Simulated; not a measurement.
# Pb2Te2, PBE with spin-orbit coupling: a self-consistent calculation at fixed positions

Program: an electronic-structure code (development build), plane waves with its own PAW datasets. The cell is a known structure type with other elements put in, at an estimated volume. It was generated, and needn't be a real material.

## Input

Lengths are in Å, energies in eV and positions fractional. Keys for the starting density, mixing and convergence are left out.

```yaml
crystal:
  lattice:
    - [2.222559, 3.849579, 0.0]
    - [-2.222559, 3.849579, 0.0]
    - [0.0, 0.0, 6.131196]
  atoms:
    - { symbol: Pb, position: [0.0, 0.0, 0.0] }
    - { symbol: Pb, position: [0.0, 0.0, 0.5] }
    - { symbol: Te, position: [0.33333, 0.33334, 0.25] }
    - { symbol: Te, position: [0.66666, 0.66667, 0.75] }
kpoints:
  mp_grid: { grid: [5, 5, 3], shift: [0.0, 0.0, 0.0] }
magnetization:
  noncollinear: true
  spin_orbit: true
scf:
  occupations: { method: fermi_dirac }
hamiltonian:
  pseudopotentials: { kind: paw_fr }
  xc: pbe
basis:
  ecutwfc: 420
```

## Result

- Free energy: -37854.0065 eV per cell, -9463.5016 eV per atom (its zero depends on the PAW datasets)
- Energy extrapolated to zero smearing: -37853.9834 eV per cell
- Valence electrons: 60
- k-points at the start of the run: 10
- Spin: spinor wavefunctions, with every site's spin moment under 0.01 μB

Electrons near each atom are the smooth valence density's integral over a sphere (radii in Å: Pb 1.40, Te 1.40). The spheres may overlap, only waves up to 11 Å⁻¹ are summed, and the values aren't ionic charges.

| Atom | Electrons |
|---|---|
| Pb 1 | 12.19 |
| Pb 2 | 12.19 |
| Te 3 | 14.27 |
| Te 4 | 14.27 |

Long-wave Fourier components of the smooth valence density, as its integral over the cell times exp(-iG·r), in electrons:

| h k l | d, Å | Re | Im |
|---|---|---|---|
| 1 1 0 | 3.850 | 7.23 | 0.00 |
| 0 1 0 | 3.850 | 7.23 | 0.00 |
| 1 0 0 | 3.850 | 7.23 | 0.00 |
| 0 1 1 | 3.260 | -17.5 | 0.00 |
| 0 1 -1 | 3.260 | 17.5 | 0.00 |
| 1 1 1 | 3.260 | 17.5 | 0.00 |
| 1 1 -1 | 3.260 | -17.5 | 0.00 |
| 1 0 1 | 3.260 | -17.5 | 0.00 |
| 1 0 -1 | 3.260 | 17.5 | 0.00 |
| 0 0 2 | 3.066 | -3.88 | 0.00 |
| 1 1 2 | 2.398 | 18.9 | 0.00 |
| 1 1 -2 | 2.398 | 18.9 | 0.00 |
| 0 1 2 | 2.398 | 18.9 | 0.00 |
| 0 1 -2 | 2.398 | 18.9 | 0.00 |

This state isn't known to be the ground state.
